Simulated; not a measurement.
# Pb2Ga2P2, r2SCAN: a self-consistent calculation at fixed positions

Program: an electronic-structure code (development build), plane waves with its own PAW datasets. The cell is a known structure type with other elements put in, then strained and with its atoms displaced. It was generated, and needn't be a real material.

## Input

Lengths are in Å, energies in eV and positions fractional. Keys for the starting density, mixing and convergence are left out.

```yaml
crystal:
  lattice:
    - [3.616989, -0.03087, -0.017823]
    - [-0.03087, 3.631741, -0.05588]
    - [-0.044939, -0.140897, 8.922363]
  atoms:
    - { symbol: Pb, position: [0.714852, 0.79006, 0.718073] }
    - { symbol: Pb, position: [0.170869, 0.352249, 0.219893] }
    - { symbol: Ga, position: [0.280024, 0.339701, 0.962285] }
    - { symbol: Ga, position: [0.593655, 0.744526, 0.073901] }
    - { symbol: P, position: [0.64438, 0.702747, 0.395698] }
    - { symbol: P, position: [0.210206, 0.142094, 0.564146] }
kpoints:
  mp_grid: { grid: [5, 5, 2], shift: [0.0, 0.5, 0.5] }
magnetization:
  spin_polarized: false
scf:
  occupations: { method: fermi_dirac }
  lower_state_search: "off"
hamiltonian:
  pseudopotentials: { kind: paw }
  xc: r2scan
basis:
  ecutwfc: 500
```

## Result

- Free energy: -32934.5889 eV per cell, -5489.0982 eV per atom (its zero depends on the PAW datasets)
- Energy extrapolated to zero smearing: -32934.5475 eV per cell
- Valence electrons: 64
- k-points at the start of the run: 25
- Spin: not polarised

Electrons near each atom are the smooth valence density's integral over a sphere (radii in Å: Pb 1.40, Ga 1.40, P 1.39). The spheres may overlap, only waves up to 11 Å⁻¹ are summed, and the values aren't ionic charges.

| Atom | Electrons |
|---|---|
| Pb 1 | 12.07 |
| Pb 2 | 12.38 |
| Ga 3 | 12.51 |
| Ga 4 | 12.51 |
| P 5 | 4.32 |
| P 6 | 4.34 |

Long-wave Fourier components of the smooth valence density, as its integral over the cell times exp(-iG·r), in electrons:

| h k l | d, Å | Re | Im |
|---|---|---|---|
| 0 0 1 | 8.919 | 15.2 | -3.63 |
| 0 0 2 | 4.459 | 0.20 | -10.7 |
| 0 1 0 | 3.630 | -7.98 | 3.42 |
| 1 0 0 | 3.616 | -8.78 | -3.89 |
| 0 1 -1 | 3.400 | -1.09 | -9.16 |
| 1 0 -1 | 3.364 | 1.36 | -5.33 |
| 1 0 1 | 3.339 | -15.9 | -8.30 |
| 0 1 1 | 3.326 | -13.6 | 4.51 |
| 0 0 3 | 2.973 | 8.77 | -2.88 |
| 0 1 -2 | 2.859 | -10.2 | -0.70 |
| 1 0 -2 | 2.823 | -13.5 | -9.33 |
| 1 0 2 | 2.795 | -1.53 | -2.71 |
| 0 1 2 | 2.773 | 7.06 | -4.89 |
| 1 -1 0 | 2.584 | 23.0 | 18.3 |

This state isn't known to be the ground state.
